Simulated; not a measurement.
# Na2P2N2, PBE: a self-consistent calculation at fixed positions

Program: an electronic-structure code (development build), plane waves with its own PAW datasets. The cell is disordered. It was generated, and needn't be a real material.

## Input

Lengths are in Å, energies in eV and positions fractional. Keys for the starting density, mixing and convergence are left out.

```yaml
crystal:
  lattice:
    - [5.284886, -1.0077, -0.144944]
    - [-0.824521, 4.050476, -0.206286]
    - [-0.144705, 0.358237, 5.007175]
  atoms:
    - { symbol: Na, position: [0.387432, 0.47212, 0.244615] }
    - { symbol: Na, position: [0.65726, 0.292109, 0.775911] }
    - { symbol: P, position: [0.88424, 0.434616, 0.283306] }
    - { symbol: P, position: [0.870248, 0.917334, 0.500927] }
    - { symbol: "N", position: [0.173111, 0.545431, 0.78641] }
    - { symbol: "N", position: [0.254931, 0.890516, 0.499477] }
kpoints:
  mp_grid: { grid: [4, 5, 4], shift: [0.0, 0.5, 0.0] }
magnetization:
  spin_polarized: false
scf:
  occupations: { method: fermi_dirac }
  lower_state_search: "off"
hamiltonian:
  pseudopotentials: { kind: paw }
  xc: pbe
basis:
  ecutwfc: 420
```

## Result

- Free energy: -5246.3905 eV per cell, -874.3984 eV per atom (its zero depends on the PAW datasets)
- Energy extrapolated to zero smearing: -5246.3246 eV per cell
- Valence electrons: 38
- k-points at the start of the run: 42
- Spin: not polarised

Electrons near each atom are the smooth valence density's integral over a sphere (radii in Å: Na 1.40, P 1.39, N 1.02). The spheres may overlap, only waves up to 11 Å⁻¹ are summed, and the values aren't ionic charges.

| Atom | Electrons |
|---|---|
| Na 1 | 8.39 |
| Na 2 | 8.41 |
| P 3 | 4.43 |
| P 4 | 4.47 |
| N 5 | 4.31 |
| N 6 | 4.43 |

Long-wave Fourier components of the smooth valence density, as its integral over the cell times exp(-iG·r), in electrons:

| h k l | d, Å | Re | Im |
|---|---|---|---|
| 0 0 1 | 5.010 | -5.91 | 0.87 |
| 1 0 0 | 4.974 | -3.43 | -1.98 |
| 0 1 0 | 3.832 | -10.0 | -4.47 |
| 1 -1 0 | 3.808 | -3.88 | -1.89 |
| 1 0 -1 | 3.647 | 3.48 | 0.14 |
| 1 0 1 | 3.423 | -7.75 | 3.33 |
| 1 -1 -1 | 3.105 | -5.70 | 12.6 |
| 0 1 -1 | 3.044 | -8.70 | -6.94 |
| 0 1 1 | 3.044 | -1.45 | -0.28 |
| 1 -1 1 | 2.963 | 5.14 | -8.66 |
| 1 1 0 | 2.599 | 10.8 | 7.23 |
| 2 -1 0 | 2.576 | 2.91 | -2.09 |
| 0 0 2 | 2.505 | -11.7 | 3.27 |
| 2 0 0 | 2.487 | -5.80 | 0.57 |

This state isn't known to be the ground state.
